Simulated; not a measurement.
# K2S4Lu2, a composed functional: a self-consistent calculation at fixed positions

Program: an electronic-structure code (development build), plane waves with its own PAW datasets. The cell is a known structure type with other elements put in, then strained and with its atoms displaced. It was generated, and needn't be a real material.

## Input

Lengths are in Å, energies in eV and positions fractional. Keys for the starting density, mixing and convergence are left out.

```yaml
crystal:
  lattice:
    - [3.389717, 0.010122, -0.051473]
    - [-1.686092, 2.931891, 0.027366]
    - [-0.252038, 0.009215, 16.903536]
  atoms:
    - { symbol: K, position: [0.958056, 0.892125, 0.97589] }
    - { symbol: K, position: [0.949043, 0.070092, 0.480218] }
    - { symbol: S, position: [0.361827, 0.755389, 0.158155] }
    - { symbol: S, position: [0.727983, 0.339435, 0.651529] }
    - { symbol: S, position: [0.256126, 0.638272, 0.335404] }
    - { symbol: S, position: [0.667832, 0.293911, 0.833474] }
    - { symbol: Lu, position: [0.966292, 0.025956, 0.256907] }
    - { symbol: Lu, position: [0.989446, 0.996043, 0.732333] }
kpoints:
  mp_grid: { grid: [6, 6, 1], shift: [0.5, 0.0, 0.5] }
magnetization:
  spin_polarized: false
scf:
  occupations: { method: fermi_dirac }
  lower_state_search: "off"
hamiltonian:
  pseudopotentials: { kind: paw }
  xc: { exchange: b88, correlation: pbe }
basis:
  ecutwfc: 420
```

## Result

- Free energy: -36248.3897 eV per cell, -4531.0487 eV per atom (its zero depends on the PAW datasets)
- Energy extrapolated to zero smearing: -36248.3856 eV per cell
- Valence electrons: 92
- k-points at the start of the run: 18
- Spin: not polarised

Electrons near each atom are the smooth valence density's integral over a sphere (radii in Å: K 1.40, S 1.32, Lu 1.40). The spheres may overlap, only waves up to 11 Å⁻¹ are summed, and the values aren't ionic charges.

| Atom | Electrons |
|---|---|
| K 1 | 7.87 |
| K 2 | 7.89 |
| S 3 | 5.48 |
| S 4 | 5.77 |
| S 5 | 5.83 |
| S 6 | 5.52 |
| Lu 7 | 23.60 |
| Lu 8 | 23.53 |

Long-wave Fourier components of the smooth valence density, as its integral over the cell times exp(-iG·r), in electrons:

| h k l | d, Å | Re | Im |
|---|---|---|---|
| 0 0 1 | 16.898 | -4.06 | 0.00 |
| 0 0 2 | 8.449 | -40.4 | 0.62 |
| 0 0 3 | 5.633 | 9.54 | 1.97 |
| 0 0 4 | 4.224 | 38.3 | 10.4 |
| 0 0 5 | 3.380 | -13.3 | -1.79 |
| 1 0 0 | 2.943 | 39.9 | 7.88 |
| 0 1 0 | 2.937 | 38.6 | -1.48 |
| 1 -1 0 | 2.928 | 33.1 | 8.21 |
| 1 0 -1 | 2.912 | 1.70 | -1.12 |
| 1 -1 -1 | 2.898 | -13.5 | -7.11 |
| 0 1 1 | 2.894 | 2.03 | 5.40 |
| 0 1 -1 | 2.893 | -5.74 | 5.80 |
| 1 0 1 | 2.887 | -9.23 | -0.13 |
| 1 -1 1 | 2.872 | 10.4 | -4.22 |

This state isn't known to be the ground state.
